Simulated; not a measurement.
# CaB6, a composed functional: a self-consistent calculation at fixed positions

Program: an electronic-structure code (development build), plane waves with its own PAW datasets. The cell is strained, with displaced atoms. It was generated, and needn't be a real material.

## Input

Lengths are in Å, energies in eV and positions fractional. Keys for the starting density, mixing and convergence are left out.

```yaml
crystal:
  lattice:
    - [4.147568, -0.063061, 0.044836]
    - [-0.063061, 4.302673, -0.098793]
    - [0.044836, -0.098793, 4.194351]
  atoms:
    - { symbol: Ca, position: [0.505122, 0.497124, 0.485856] }
    - { symbol: B, position: [0.990937, 0.006841, 0.319906] }
    - { symbol: B, position: [0.00445, 0.006893, 0.69362] }
    - { symbol: B, position: [0.300166, 0.990769, 0.001586] }
    - { symbol: B, position: [0.706587, 0.992606, 0.012711] }
    - { symbol: B, position: [0.994375, 0.279839, 0.003191] }
    - { symbol: B, position: [0.987489, 0.709746, 0.991944] }
kpoints:
  mp_grid: { grid: [3, 3, 3], shift: [0, 0, 0] }
magnetization:
  spin_polarized: false
scf:
  occupations: { method: fermi_dirac }
hamiltonian:
  pseudopotentials: { kind: paw }
  xc: { exchange: pbe, correlation: pbe, exx: { coeff: 0.161 } }
basis:
  ecutwfc: 420
```

## Result

The hybrid ran on the mesh above. Its free energy and density were then corrected to a 4×4×4 mesh, by adding the change that a PBE run showed between the two meshes.

- Free energy: -2755.9632 eV per cell, -393.7090 eV per atom (its zero depends on the PAW datasets)
- Valence electrons: 28
- k-points at the start of the run: 14
- Spin: not polarised

Electrons near each atom are the smooth valence density's integral over a sphere (radii in Å: Ca 1.40, B 1.15). The spheres may overlap, only waves up to 11 Å⁻¹ are summed, and the values aren't ionic charges.

| Atom | Electrons |
|---|---|
| Ca 1 | 8.29 |
| B 2 | 3.51 |
| B 3 | 3.57 |
| B 4 | 3.43 |
| B 5 | 3.61 |
| B 6 | 3.43 |
| B 7 | 3.35 |

Long-wave Fourier components of the smooth valence density, as its integral over the cell times exp(-iG·r), in electrons:

| h k l | d, Å | Re | Im |
|---|---|---|---|
| 0 1 0 | 4.298 | 0.44 | -0.12 |
| 0 0 1 | 4.190 | -0.27 | -0.69 |
| 1 0 0 | 4.146 | 0.03 | 0.55 |
| 0 1 -1 | 3.072 | 6.89 | -0.12 |
| 1 -1 0 | 3.028 | 7.03 | -0.04 |
| 1 0 1 | 2.978 | 6.56 | 0.64 |
| 1 1 0 | 2.941 | 6.74 | -0.25 |
| 0 1 1 | 2.934 | 6.38 | 0.67 |
| 1 0 -1 | 2.917 | 6.01 | -0.63 |
| 1 -1 1 | 2.511 | -6.46 | -0.11 |
| 1 1 -1 | 2.427 | -6.45 | 0.38 |
| 1 -1 -1 | 2.401 | -6.39 | 0.57 |
| 1 1 1 | 2.388 | -6.12 | -0.31 |
| 0 2 0 | 2.149 | 5.40 | 0.07 |

This state isn't known to be the ground state.
